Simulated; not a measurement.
# Pt, r2SCAN: a self-consistent calculation at fixed positions

Program: an electronic-structure code (development build), plane waves with its own PAW datasets. The cell matches entry 1011107 of the Crystallography Open Database, at 1.049 times its volume per atom.

## Input

Lengths are in Å, energies in eV and positions fractional. Keys for the starting density, mixing and convergence are left out.

```yaml
crystal:
  lattice:
    - [0.0, 1.986925, 1.986925]
    - [1.986925, 0.0, 1.986925]
    - [1.986925, 1.986925, 0.0]
  atoms:
    - { symbol: Pt, position: [0.0, 0.0, 0.0] }
kpoints:
  mp_grid: { grid: [8, 8, 8], shift: [0.0, 0.0, 0.0] }
magnetization:
  spin_polarized: false
scf:
  occupations: { method: fermi_dirac }
  lower_state_search: "off"
hamiltonian:
  pseudopotentials: { kind: paw }
  xc: r2scan
basis:
  ecutwfc: 500
```

## Result

- Free energy: -12536.7869 eV per cell, -12536.7869 eV per atom (its zero depends on the PAW datasets)
- Energy extrapolated to zero smearing: -12536.7567 eV per cell
- Valence electrons: 18
- k-points at the start of the run: 29
- Spin: not polarised

Electrons near each atom are the smooth valence density's integral over a sphere (radii in Å: Pt 1.40). The spheres may overlap, only waves up to 11 Å⁻¹ are summed, and the values aren't ionic charges.

| Atom | Electrons |
|---|---|
| Pt 1 | 17.01 |

Long-wave Fourier components of the smooth valence density, as its integral over the cell times exp(-iG·r), in electrons:

| h k l | d, Å | Re | Im |
|---|---|---|---|
| 0 1 0 | 2.294 | 7.92 | 0.00 |
| 1 0 0 | 2.294 | 7.92 | 0.00 |
| 1 1 1 | 2.294 | 7.92 | 0.00 |
| 0 0 1 | 2.294 | 7.92 | 0.00 |
| 0 1 1 | 1.987 | 6.31 | 0.00 |
| 1 0 1 | 1.987 | 6.31 | 0.00 |
| 1 1 0 | 1.987 | 6.31 | 0.00 |
| 1 1 2 | 1.405 | 2.74 | 0.00 |
| 1 -1 0 | 1.405 | 2.74 | 0.00 |
| 0 1 -1 | 1.405 | 2.74 | 0.00 |
| 1 0 -1 | 1.405 | 2.74 | 0.00 |
| 1 2 1 | 1.405 | 2.74 | 0.00 |
| 2 1 1 | 1.405 | 2.74 | 0.00 |
| 0 1 2 | 1.198 | 1.47 | 0.00 |

This state isn't known to be the ground state.
